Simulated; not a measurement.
# TiRu2Sn, PBE with spin-orbit coupling: a self-consistent calculation at fixed positions

Program: an electronic-structure code (development build), plane waves with its own PAW datasets. The cell is a known structure type with other elements put in, at an estimated volume. It was generated, and needn't be a real material.

## Input

Lengths are in Å, energies in eV and positions fractional. Keys for the starting density, mixing and convergence are left out.

```yaml
crystal:
  lattice:
    - [0.0, 3.103177, 3.103177]
    - [3.103177, 0.0, 3.103177]
    - [3.103177, 3.103177, 0.0]
  atoms:
    - { symbol: Ti, position: [0.5, 0.5, 0.5] }
    - { symbol: Ru, position: [0.75, 0.75, 0.75] }
    - { symbol: Sn, position: [0.0, 0.0, 0.0] }
    - { symbol: Ru, position: [0.25, 0.25, 0.25] }
kpoints:
  mp_grid: { grid: [5, 5, 5], shift: [0.0, 0.0, 0.0] }
magnetization:
  noncollinear: true
  spin_orbit: true
scf:
  occupations: { method: fermi_dirac, width: 0.0918 }
hamiltonian:
  pseudopotentials: { kind: paw_fr }
  xc: pbe
basis:
  ecutwfc: 420
```

## Result

- Free energy: -20288.7549 eV per cell, -5072.1887 eV per atom (its zero depends on the PAW datasets)
- Energy extrapolated to zero smearing: -20288.7468 eV per cell
- Valence electrons: 58
- k-points at the start of the run: 10
- Spin: spinor wavefunctions, with every site's spin moment under 0.01 μB

Electrons near each atom are the smooth valence density's integral over a sphere (radii in Å: Ti 1.40, Ru 1.40, Sn 1.40). The spheres may overlap, only waves up to 11 Å⁻¹ are summed, and the values aren't ionic charges.

| Atom | Electrons |
|---|---|
| Ti 1 | 11.18 |
| Ru 2 | 15.38 |
| Sn 3 | 12.73 |
| Ru 4 | 15.38 |

Long-wave Fourier components of the smooth valence density, as the integral over the cell of the density times exp(-iG·r), in electrons:

| h k l | d, Å | Re | Im |
|---|---|---|---|
| 0 0 1 | 3.583 | 1.07 | 0.00 |
| 0 1 0 | 3.583 | 1.07 | 0.00 |
| 1 0 0 | 3.583 | 1.07 | 0.00 |
| 1 1 1 | 3.583 | 1.07 | 0.00 |
| 0 1 1 | 3.103 | -4.10 | 0.00 |
| 1 0 1 | 3.103 | -4.10 | 0.00 |
| 1 1 0 | 3.103 | -4.10 | 0.00 |
| 0 1 -1 | 2.194 | 24.6 | 0.00 |
| 1 0 -1 | 2.194 | 24.6 | 0.00 |
| 1 1 2 | 2.194 | 24.6 | 0.00 |
| 1 2 1 | 2.194 | 24.6 | 0.00 |
| 1 -1 0 | 2.194 | 24.6 | 0.00 |
| 2 1 1 | 2.194 | 24.6 | 0.00 |
| 0 1 2 | 1.871 | 0.40 | 0.00 |

This state isn't known to be the ground state.
